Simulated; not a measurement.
# Pt2F4, PBE0: a self-consistent calculation at fixed positions

Program: an electronic-structure code (development build), plane waves with its own PAW datasets. The cell is a known structure type with other elements put in, at an estimated volume. It was generated, and needn't be a real material.

## Input

Lengths are in Å, energies in eV and positions fractional. Keys for the starting density, mixing and convergence are left out.

```yaml
crystal:
  lattice:
    - [4.910404, 0.0, 0.0]
    - [0.0, 4.910404, 0.0]
    - [0.0, 0.0, 3.256636]
  atoms:
    - { symbol: Pt, position: [0.0, 0.0, 0.0] }
    - { symbol: Pt, position: [0.5, 0.5, 0.5] }
    - { symbol: F, position: [0.3012, 0.3012, 0.0] }
    - { symbol: F, position: [0.1988, 0.8012, 0.5] }
    - { symbol: F, position: [0.6988, 0.6988, 0.0] }
    - { symbol: F, position: [0.8012, 0.1988, 0.5] }
kpoints:
  mp_grid: { grid: [2, 2, 3], shift: [0, 0, 0] }
magnetization:
  spin_polarized: false
scf:
  occupations: { method: fermi_dirac }
hamiltonian:
  pseudopotentials: { kind: paw }
  xc: pbe0
basis:
  ecutwfc: 420
```

## Result

The hybrid ran on the mesh above. Its free energy and density were then corrected to a 4×4×6 mesh, by adding the change that a PBE run showed between the two meshes.

- Free energy: -28268.6321 eV per cell, -4711.4387 eV per atom (its zero depends on the PAW datasets)
- Valence electrons: 64
- k-points at the start of the run: 6
- Spin: not polarised

Electrons near each atom are the smooth valence density's integral over a sphere (radii in Å: Pt 1.40, F 0.96). The spheres may overlap, only waves up to 11 Å⁻¹ are summed, and the values aren't ionic charges.

| Atom | Electrons |
|---|---|
| Pt 1 | 16.92 |
| Pt 2 | 16.92 |
| F 3 | 6.75 |
| F 4 | 6.75 |
| F 5 | 6.75 |
| F 6 | 6.75 |

Long-wave Fourier components of the smooth valence density, as its integral over the cell times exp(-iG·r), in electrons:

| h k l | d, Å | Re | Im |
|---|---|---|---|
| 1 1 0 | 3.472 | 26.5 | 0.00 |
| 1 -1 0 | 3.472 | 26.5 | 0.00 |
| 0 1 1 | 2.714 | 13.2 | 0.00 |
| 0 1 -1 | 2.714 | 13.2 | 0.00 |
| 1 0 1 | 2.714 | 13.2 | 0.00 |
| 1 0 -1 | 2.714 | 13.2 | 0.00 |
| 0 2 0 | 2.455 | 2.32 | 0.00 |
| 2 0 0 | 2.455 | 2.32 | 0.00 |
| 1 1 1 | 2.375 | -16.7 | 0.00 |
| 1 1 -1 | 2.375 | -16.7 | 0.00 |
| 1 -1 1 | 2.375 | 16.7 | 0.00 |
| 1 -1 -1 | 2.375 | 16.7 | 0.00 |
| 1 2 0 | 2.196 | 10.0 | 0.00 |
| 1 -2 0 | 2.196 | -10.0 | 0.00 |

This state isn't known to be the ground state.
